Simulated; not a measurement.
# Al2O6Fe2, PBE +U: a self-consistent calculation at fixed positions

Program: an electronic-structure code (development build), plane waves with its own PAW datasets. The cell is a known structure type with other elements put in, at an estimated volume. It was generated, and needn't be a real material.

## Input

Lengths are in Å, energies in eV and positions fractional. Keys for the starting density, mixing and convergence are left out.

```yaml
crystal:
  lattice:
    - [4.94781906, 0.0, 0.0]
    - [-2.47391003, 4.28493815, 0.0]
    - [0.0, 0.0, 4.22467027]
  atoms:
    - { symbol: Al, position: [0.3333, 0.6667, 0.25], spin: 0.0 }
    - { symbol: Al, position: [0.6666, 0.3333, 0.75], spin: 0.0 }
    - { symbol: O, position: [0.15, 0.85, 0.725], spin: 0.0 }
    - { symbol: O, position: [0.3, 0.15, 0.225], spin: 0.0 }
    - { symbol: O, position: [0.15, 0.3, 0.725], spin: 0.0 }
    - { symbol: O, position: [0.85, 0.15, 0.225], spin: 0.0 }
    - { symbol: O, position: [0.7, 0.85, 0.725], spin: 0.0 }
    - { symbol: O, position: [0.85, 0.7, 0.225], spin: 0.0 }
    - { symbol: Fe, position: [0.0, 0.0, 0.0275], spin: 4.0 }
    - { symbol: Fe, position: [0.0, 0.0, 0.5275], spin: 4.0 }
kpoints:
  mp_grid: { grid: [4, 4, 4], shift: [0.0, 0.0, 0.0] }
magnetization:
  spin_polarized: true
scf:
  occupations: { method: fermi_dirac }
  lower_state_search: full
hamiltonian:
  pseudopotentials: { kind: paw }
  xc: pbe
  hubbard:
    projectors: all-electron-ortho-atomic
    sites: [{ species: Fe, l: d, u: 3.2, j: 0.73 }]
    double_counting: amf
basis:
  ecutwfc: 420
```

## Result

- Free energy: -13425.4016 eV per cell, -1342.5402 eV per atom (its zero depends on the PAW datasets)
- Energy extrapolated to zero smearing: -13425.3291 eV per cell
- Valence electrons: 74
- k-points at the start of the run: 36 (the crystal's symmetry wasn't imposed)
- Spin: collinear
- Total spin moment of the cell: about 0.3 μB

Electrons near each atom are the smooth valence density's integral over a sphere (radii in Å: Al 1.40, O 0.95, Fe 1.40). The spheres may overlap, only waves up to 11 Å⁻¹ are summed, and the values aren't ionic charges. The spin moments are the program's own, from other spheres that don't overlap.

| Atom | Electrons | Spin moment, μB |
|---|---|---|
| Al 1 | 1.61 | 0.03 |
| Al 2 | 1.61 | -0.04 |
| O 3 | 6.03 | -0.01 |
| O 4 | 6.03 | 0.03 |
| O 5 | 6.03 | -0.01 |
| O 6 | 6.03 | 0.03 |
| O 7 | 6.03 | -0.01 |
| O 8 | 6.03 | 0.03 |
| Fe 9 | 22.04 | 0.51 |
| Fe 10 | 22.04 | -0.35 |

Long-wave Fourier components of the smooth valence density, as its integral over the cell times exp(-iG·r), in electrons:

| h k l | d, Å | Re | Im |
|---|---|---|---|
| 0 1 0 | 4.285 | 34.3 | 0.00 |
| 1 -1 0 | 4.285 | 34.3 | 0.00 |
| 1 0 0 | 4.285 | 34.3 | 0.00 |
| 0 1 1 | 3.008 | -5.26 | -0.99 |
| 0 1 -1 | 3.008 | 5.26 | -0.99 |
| 1 -1 1 | 3.008 | -5.26 | -0.99 |
| 1 -1 -1 | 3.008 | 5.26 | -0.99 |
| 1 0 1 | 3.008 | 5.26 | 0.99 |
| 1 0 -1 | 3.008 | -5.26 | 0.99 |
| 1 -2 0 | 2.474 | 13.2 | 0.00 |
| 1 1 0 | 2.474 | 13.2 | 0.00 |
| 2 -1 0 | 2.474 | 13.2 | 0.00 |
| 0 2 0 | 2.143 | 8.54 | 0.00 |
| 2 -2 0 | 2.143 | 8.54 | 0.00 |

This state isn't known to be the ground state.
